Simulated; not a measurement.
# Tl3Pd3Gd3, LDA: a self-consistent calculation at fixed positions

Program: an electronic-structure code (development build), plane waves with its own PAW datasets. The cell is strained, with displaced atoms. It was generated, and needn't be a real material.

## Input

Lengths are in Å, energies in eV and positions fractional. Keys for the starting density, mixing and convergence are left out.

```yaml
crystal:
  lattice:
    - [3.749216, 6.460087, -0.260469]
    - [-3.858464, 6.523162, -0.022698]
    - [-0.116558, -0.080143, 3.761528]
  atoms:
    - { symbol: Tl, position: [0.255462, 0.759156, 0.999184] }
    - { symbol: Tl, position: [0.756972, 0.006578, 0.988555] }
    - { symbol: Tl, position: [0.006874, 0.240376, 0.004312] }
    - { symbol: Pd, position: [0.992746, 0.008064, 0.510322] }
    - { symbol: Pd, position: [0.321426, 0.337463, 0.008215] }
    - { symbol: Pd, position: [0.67075, 0.662175, 0.002125] }
    - { symbol: Gd, position: [0.589779, 0.40814, 0.489887] }
    - { symbol: Gd, position: [0.419668, 0.99691, 0.487802] }
    - { symbol: Gd, position: [0.000154, 0.582902, 0.502393] }
kpoints:
  mp_grid: { grid: [3, 3, 5], shift: [0.0, 0.5, 0.5] }
magnetization:
  spin_polarized: false
scf:
  occupations: { method: fermi_dirac }
  lower_state_search: "off"
hamiltonian:
  pseudopotentials: { kind: paw }
  xc: lda
basis:
  ecutwfc: 420
```

## Result

- Free energy: -81340.1102 eV per cell, -9037.7900 eV per atom (its zero depends on the PAW datasets)
- Energy extrapolated to zero smearing: -81338.8401 eV per cell
- Valence electrons: 147
- k-points at the start of the run: 23
- Spin: not polarised

Electrons near each atom are the smooth valence density's integral over a sphere (radii in Å: Tl 1.40, Pd 1.40, Gd 1.40). The spheres may overlap, only waves up to 11 Å⁻¹ are summed, and the values aren't ionic charges.

| Atom | Electrons |
|---|---|
| Tl 1 | 11.55 |
| Tl 2 | 11.60 |
| Tl 3 | 11.60 |
| Pd 4 | 17.69 |
| Pd 5 | 17.41 |
| Pd 6 | 17.41 |
| Gd 7 | 15.95 |
| Gd 8 | 15.95 |
| Gd 9 | 15.95 |

Long-wave Fourier components of the smooth valence density, as its integral over the cell times exp(-iG·r), in electrons:

| h k l | d, Å | Re | Im |
|---|---|---|---|
| 0 1 0 | 6.609 | 0.62 | -1.76 |
| 1 0 0 | 6.502 | 1.37 | 0.68 |
| 1 1 0 | 6.486 | 0.10 | -1.41 |
| 1 -1 0 | 3.798 | 16.3 | -4.56 |
| 1 2 0 | 3.788 | 19.8 | -7.93 |
| 0 0 1 | 3.753 | 1.83 | -1.14 |
| 2 1 0 | 3.728 | 15.8 | 9.39 |
| 1 0 -1 | 3.363 | -7.10 | -4.37 |
| 1 1 -1 | 3.312 | -8.00 | -2.37 |
| 0 1 1 | 3.310 | -10.2 | 2.03 |
| 0 2 0 | 3.304 | 15.3 | -0.94 |
| 2 0 0 | 3.251 | 12.4 | 0.28 |
| 2 2 0 | 3.243 | 16.0 | -0.75 |
| 0 1 -1 | 3.220 | -7.98 | -0.72 |

This state isn't known to be the ground state.
